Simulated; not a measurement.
# Cd3F3La3, a composed functional: a self-consistent calculation at fixed positions

Program: an electronic-structure code (development build), plane waves with its own PAW datasets. The cell is a known structure type with other elements put in, at an estimated volume. It was generated, and needn't be a real material.

## Input

Lengths are in Å, energies in eV and positions fractional. Keys for the starting density, mixing and convergence are left out.

```yaml
crystal:
  lattice:
    - [3.763062, 6.517812, 0.0]
    - [-3.763062, 6.517812, 0.0]
    - [0.0, 0.0, 3.981321]
  atoms:
    - { symbol: Cd, position: [0.75076, 0.24924, 0.5] }
    - { symbol: Cd, position: [0.24924, 0.0, 0.5] }
    - { symbol: Cd, position: [0.0, 0.75076, 0.5] }
    - { symbol: F, position: [0.0, 0.0, 0.0] }
    - { symbol: La, position: [0.40929, 0.59071, 0.0] }
    - { symbol: La, position: [0.59071, 0.0, 0.0] }
    - { symbol: La, position: [0.0, 0.40929, 0.0] }
    - { symbol: F, position: [0.6667, 0.6666, 0.5] }
    - { symbol: F, position: [0.3333, 0.3334, 0.5] }
kpoints:
  mp_grid: { grid: [3, 3, 5], shift: [0.0, 0.0, 0.0] }
magnetization:
  spin_polarized: false
scf:
  occupations: { method: fermi_dirac, width: 0.013 }
  lower_state_search: "off"
hamiltonian:
  pseudopotentials: { kind: paw }
  xc: { exchange: rpw86, correlation: lyp }
basis:
  ecutwfc: 420
```

## Result

- Free energy: -46251.6053 eV per cell, -5139.0673 eV per atom (its zero depends on the PAW datasets)
- Energy extrapolated to zero smearing: -46251.6005 eV per cell
- Valence electrons: 114
- k-points at the start of the run: 12
- Spin: not polarised

Electrons near each atom are the smooth valence density's integral over a sphere (radii in Å: Cd 1.40, F 0.96, La 1.40). The spheres may overlap, only waves up to 11 Å⁻¹ are summed, and the values aren't ionic charges.

| Atom | Electrons |
|---|---|
| Cd 1 | 18.84 |
| Cd 2 | 18.84 |
| Cd 3 | 18.84 |
| F 4 | 6.65 |
| La 5 | 8.19 |
| La 6 | 8.19 |
| La 7 | 8.19 |
| F 8 | 6.65 |
| F 9 | 6.65 |

Long-wave Fourier components of the smooth valence density, as its integral over the cell times exp(-iG·r), in electrons:

| h k l | d, Å | Re | Im |
|---|---|---|---|
| 0 1 0 | 6.518 | 12.6 | 0.00 |
| 1 0 0 | 6.518 | 12.6 | 0.00 |
| 1 1 0 | 6.518 | 12.6 | 0.00 |
| 0 0 1 | 3.981 | -35.7 | 0.00 |
| 1 -1 0 | 3.763 | -4.33 | -19.7 |
| 1 2 0 | 3.763 | -4.33 | -19.7 |
| 2 1 0 | 3.763 | -4.33 | 19.7 |
| 0 1 1 | 3.398 | -6.26 | 0.00 |
| 0 1 -1 | 3.398 | -6.26 | 0.00 |
| 1 0 1 | 3.398 | -6.27 | 0.00 |
| 1 0 -1 | 3.398 | -6.27 | 0.00 |
| 1 1 1 | 3.398 | -6.27 | 0.00 |
| 1 1 -1 | 3.398 | -6.27 | 0.00 |
| 0 2 0 | 3.259 | -5.96 | 0.00 |

This state isn't known to be the ground state.
